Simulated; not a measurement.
# Co2Nb2O8, PBE: a self-consistent calculation at fixed positions

Program: an electronic-structure code (development build), plane waves with its own PAW datasets. The cell is a slab in vacuum. It was generated, and needn't be a real material.

## Input

Lengths are in Å, energies in eV and positions fractional. Keys for the starting density, mixing and convergence are left out.

```yaml
crystal:
  lattice:
    - [6.238602, 0.0, 0.0]
    - [-1.089027, -3.696238, 0.0]
    - [0.0, 0.0, 17.615365]
  atoms:
    - { symbol: Co, position: [0.656537, 0.364296, 0.298909] }
    - { symbol: Co, position: [0.735583, 0.912783, 0.158884] }
    - { symbol: Nb, position: [0.324304, 0.202086, 0.146818] }
    - { symbol: Nb, position: [0.07434, 0.042984, 0.318293] }
    - { symbol: O, position: [0.690244, 0.364173, 0.174038] }
    - { symbol: O, position: [0.725507, 0.884894, 0.279956] }
    - { symbol: O, position: [0.985857, 0.49869, 0.310085] }
    - { symbol: O, position: [0.4245, 0.753018, 0.159002] }
    - { symbol: O, position: [0.34964, 0.205398, 0.277594] }
    - { symbol: O, position: [0.035761, 0.078835, 0.187568] }
    - { symbol: O, position: [0.327074, 0.149997, 0.039074] }
    - { symbol: O, position: [0.770389, 0.880341, 0.050996] }
kpoints:
  mp_grid: { grid: [3, 5, 1], shift: [0.5, 0.0, 0.0] }
magnetization:
  spin_polarized: false
scf:
  occupations: { method: fermi_dirac }
  lower_state_search: "off"
hamiltonian:
  pseudopotentials: { kind: paw }
  xc: pbe
basis:
  ecutwfc: 420
```

## Result

- Free energy: -23890.9768 eV per cell, -1990.9147 eV per atom (its zero depends on the PAW datasets)
- Energy extrapolated to zero smearing: -23890.7777 eV per cell
- Valence electrons: 108
- k-points at the start of the run: 8
- Spin: not polarised

Electrons near each atom are the smooth valence density's integral over a sphere (radii in Å: Co 1.39, Nb 1.40, O 0.95). The spheres may overlap, only waves up to 11 Å⁻¹ are summed, and the values aren't ionic charges.

| Atom | Electrons |
|---|---|
| Co 1 | 16.98 |
| Co 2 | 17.55 |
| Nb 3 | 11.91 |
| Nb 4 | 11.82 |
| O 5 | 5.61 |
| O 6 | 5.63 |
| O 7 | 5.74 |
| O 8 | 5.77 |
| O 9 | 5.80 |
| O 10 | 5.75 |
| O 11 | 5.45 |
| O 12 | 5.24 |

Long-wave Fourier components of the smooth valence density, as its integral over the cell times exp(-iG·r), in electrons:

| h k l | d, Å | Re | Im |
|---|---|---|---|
| 0 0 1 | 17.615 | 22.0 | -88.0 |
| 0 0 2 | 8.808 | -46.0 | -20.1 |
| 1 0 0 | 5.984 | -7.47 | 17.6 |
| 0 0 3 | 5.872 | -0.43 | 12.2 |
| 1 0 1 | 5.666 | 7.22 | 6.08 |
| 1 0 -1 | 5.666 | -26.1 | -3.71 |
| 1 0 2 | 4.950 | 2.64 | -0.73 |
| 1 0 -2 | 4.950 | -2.03 | -25.7 |
| 0 0 4 | 4.404 | -5.99 | -14.6 |
| 1 0 3 | 4.191 | 2.16 | -0.28 |
| 1 0 -3 | 4.191 | 16.4 | -3.26 |
| 0 1 0 | 3.696 | 20.4 | -16.4 |
| 1 -1 0 | 3.638 | 22.6 | -8.21 |
| 0 1 1 | 3.618 | -0.02 | -10.5 |

This state isn't known to be the ground state.
